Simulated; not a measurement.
# Bi4Nd2Au2, a composed functional: a self-consistent calculation at fixed positions

Program: an electronic-structure code (development build), plane waves with its own PAW datasets. The cell is strained, with displaced atoms. It was generated, and needn't be a real material.

## Input

Lengths are in Å, energies in eV and positions fractional. Keys for the starting density, mixing and convergence are left out.

```yaml
crystal:
  lattice:
    - [4.637397, 0.071409, 0.184528]
    - [0.071409, 4.51604, 0.000138]
    - [0.395319, 0.000296, 9.49308]
  atoms:
    - { symbol: Bi, position: [0.268369, 0.230243, 0.831914] }
    - { symbol: Bi, position: [0.733591, 0.815276, 0.175042] }
    - { symbol: Nd, position: [0.724178, 0.752247, 0.780752] }
    - { symbol: Nd, position: [0.2016, 0.259654, 0.254747] }
    - { symbol: Bi, position: [0.769228, 0.302392, 0.512164] }
    - { symbol: Bi, position: [0.242545, 0.758465, 0.496188] }
    - { symbol: Au, position: [0.79298, 0.276064, 0.984836] }
    - { symbol: Au, position: [0.264434, 0.765203, 0.967525] }
kpoints:
  mp_grid: { grid: [4, 4, 2], shift: [0.5, 0.0, 0.5] }
magnetization:
  spin_polarized: false
scf:
  occupations: { method: fermi_dirac }
  lower_state_search: "off"
hamiltonian:
  pseudopotentials: { kind: paw }
  xc: { exchange: { rpw86: 0.53, b88: 0.47 }, correlation: vwn5 }
basis:
  ecutwfc: 420
```

## Result

- Free energy: -91742.7055 eV per cell, -11467.8382 eV per atom (its zero depends on the PAW datasets)
- Energy extrapolated to zero smearing: -91742.2958 eV per cell
- Valence electrons: 126
- k-points at the start of the run: 16
- Spin: not polarised

Electrons near each atom are the smooth valence density's integral over a sphere (radii in Å: Bi 1.40, Nd 1.40, Au 1.40). The spheres may overlap, only waves up to 11 Å⁻¹ are summed, and the values aren't ionic charges.

| Atom | Electrons |
|---|---|
| Bi 1 | 13.29 |
| Bi 2 | 13.05 |
| Nd 3 | 11.77 |
| Nd 4 | 11.65 |
| Bi 5 | 13.02 |
| Bi 6 | 13.00 |
| Au 7 | 18.15 |
| Au 8 | 18.23 |

Long-wave Fourier components of the smooth valence density, as its integral over the cell times exp(-iG·r), in electrons:

| h k l | d, Å | Re | Im |
|---|---|---|---|
| 0 0 1 | 9.470 | 23.0 | 5.57 |
| 0 0 2 | 4.735 | 20.2 | 12.8 |
| 1 0 0 | 4.624 | 3.48 | -0.16 |
| 0 1 0 | 4.514 | 1.31 | -0.06 |
| 1 0 1 | 4.295 | 0.70 | -2.67 |
| 0 1 -1 | 4.078 | 5.23 | 2.75 |
| 0 1 1 | 4.072 | 3.45 | -1.54 |
| 1 0 -1 | 4.028 | -2.12 | 5.50 |
| 1 0 2 | 3.451 | 21.0 | -0.54 |
| 1 1 0 | 3.282 | 9.21 | -11.9 |
| 0 1 -2 | 3.270 | -12.6 | 1.40 |
| 0 1 2 | 3.264 | 1.68 | -1.24 |
| 1 0 -2 | 3.181 | -12.4 | 0.30 |
| 1 -1 0 | 3.181 | -12.4 | 4.57 |

This state isn't known to be the ground state.
